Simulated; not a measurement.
# SmNi2Sn2, PBE: a self-consistent calculation at fixed positions

Program: an electronic-structure code (development build), plane waves with its own PAW datasets. The cell is strained, with displaced atoms. It was generated, and needn't be a real material.

## Input

Lengths are in Å, energies in eV and positions fractional. Keys for the starting density, mixing and convergence are left out.

```yaml
crystal:
  lattice:
    - [0.037052, 4.28545, -0.007339]
    - [4.57542, 0.037052, 0.000191]
    - [2.306016, 2.169683, -5.254415]
  atoms:
    - { symbol: Sm, position: [0.979433, 0.992071, 0.024081] }
    - { symbol: Ni, position: [0.751986, 0.264589, 0.500565] }
    - { symbol: Ni, position: [0.232412, 0.78031, 0.483136] }
    - { symbol: Sn, position: [0.384284, 0.376826, 0.241128] }
    - { symbol: Sn, position: [0.604743, 0.621459, 0.770415] }
kpoints:
  mp_grid: { grid: [5, 4, 4], shift: [0.5, 0.0, 0.5] }
magnetization:
  spin_polarized: false
scf:
  occupations: { method: fermi_dirac }
  lower_state_search: "off"
hamiltonian:
  pseudopotentials: { kind: paw }
  xc: pbe
basis:
  ecutwfc: 420
```

## Result

- Free energy: -31969.2627 eV per cell, -6393.8525 eV per atom (its zero depends on the PAW datasets)
- Energy extrapolated to zero smearing: -31968.8050 eV per cell
- Valence electrons: 80
- k-points at the start of the run: 40
- Spin: not polarised

Electrons near each atom are the smooth valence density's integral over a sphere (radii in Å: Sm 1.40, Ni 1.38, Sn 1.40). The spheres may overlap, only waves up to 11 Å⁻¹ are summed, and the values aren't ionic charges.

| Atom | Electrons |
|---|---|
| Sm 1 | 13.62 |
| Ni 2 | 17.53 |
| Ni 3 | 17.53 |
| Sn 4 | 12.61 |
| Sn 5 | 12.53 |

Long-wave Fourier components of the smooth valence density, as its integral over the cell times exp(-iG·r), in electrons:

| h k l | d, Å | Re | Im |
|---|---|---|---|
| 0 0 1 | 5.251 | -18.0 | -3.66 |
| 0 1 0 | 4.194 | -2.11 | 0.27 |
| 0 1 1 | 4.194 | -4.32 | -0.67 |
| 1 0 1 | 3.972 | -6.82 | -0.57 |
| 1 0 0 | 3.963 | -2.76 | 0.96 |
| 1 1 1 | 3.154 | -1.80 | 1.46 |
| 1 -1 0 | 3.102 | -1.47 | -4.03 |
| 0 1 -1 | 2.780 | 14.7 | 2.53 |
| 0 1 2 | 2.780 | 15.0 | -2.53 |
| 1 0 2 | 2.715 | 21.5 | -1.04 |
| 1 0 -1 | 2.707 | 15.6 | 2.74 |
| 1 1 2 | 2.707 | 34.4 | -0.72 |
| 1 1 0 | 2.701 | 34.9 | -0.94 |
| 1 -1 1 | 2.673 | 32.4 | 5.51 |

This state isn't known to be the ground state.
